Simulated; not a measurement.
# Ga2H2La, r2SCAN: a self-consistent calculation at fixed positions

Program: an electronic-structure code (development build), plane waves with its own PAW datasets. The cell is a known structure type with other elements put in, at an estimated volume, with no exact symmetry. It was generated, and needn't be a real material.

## Input

Lengths are in Å, energies in eV and positions fractional. Keys for the starting density, mixing and convergence are left out.

```yaml
crystal:
  lattice:
    - [2.18223696, 3.86917737, 0.03892333]
    - [-2.20874902, 3.88448378, -0.06017297]
    - [0.10599423, -0.01312207, 4.79740117]
  atoms:
    - { symbol: Ga, position: [0.3083, 0.346682, 0.453579] }
    - { symbol: Ga, position: [0.66444, 0.662379, 0.527584] }
    - { symbol: H, position: [0.363098, 0.327516, 0.089052] }
    - { symbol: H, position: [0.674281, 0.67281, 0.905935] }
    - { symbol: La, position: [0.019099, 0.999528, 0.002576] }
kpoints:
  mp_grid: { grid: [5, 5, 4], shift: [0.5, 0.0, 0.0] }
magnetization:
  spin_polarized: false
scf:
  occupations: { method: fermi_dirac, width: 0.0169 }
  lower_state_search: "off"
hamiltonian:
  pseudopotentials: { kind: paw }
  xc: r2scan
basis:
  ecutwfc: 500
```

## Result

- Free energy: -13879.6158 eV per cell, -2775.9232 eV per atom (its zero depends on the PAW datasets)
- Energy extrapolated to zero smearing: -13879.6149 eV per cell
- Valence electrons: 39
- k-points at the start of the run: 51
- Spin: not polarised

Electrons near each atom are the smooth valence density's integral over a sphere (radii in Å: Ga 1.40, H 0.66, La 1.40). The spheres may overlap, only waves up to 11 Å⁻¹ are summed, and the values aren't ionic charges.

| Atom | Electrons |
|---|---|
| Ga 1 | 12.17 |
| Ga 2 | 12.14 |
| H 3 | 0.66 |
| H 4 | 0.66 |
| La 5 | 8.12 |

Long-wave Fourier components of the smooth valence density, as its integral over the cell times exp(-iG·r), in electrons:

| h k l | d, Å | Re | Im |
|---|---|---|---|
| 0 0 1 | 4.794 | -13.1 | -1.37 |
| 1 1 0 | 3.877 | -5.70 | -1.19 |
| 0 1 0 | 3.830 | -6.37 | 0.34 |
| 1 0 0 | 3.808 | -4.31 | -1.33 |
| 0 1 -1 | 3.055 | 17.4 | -1.09 |
| 1 0 1 | 3.035 | 6.66 | 0.16 |
| 1 1 -1 | 3.022 | 8.33 | -0.26 |
| 1 1 1 | 3.007 | 16.6 | 0.94 |
| 0 1 1 | 2.933 | 8.71 | 0.12 |
| 1 0 -1 | 2.930 | 15.0 | -0.07 |
| 0 0 2 | 2.397 | 17.1 | 1.61 |
| 1 2 0 | 2.233 | 18.1 | 0.07 |
| 2 1 0 | 2.220 | 17.7 | 1.40 |
| 1 -1 0 | 2.194 | 17.5 | 1.31 |

This state isn't known to be the ground state.
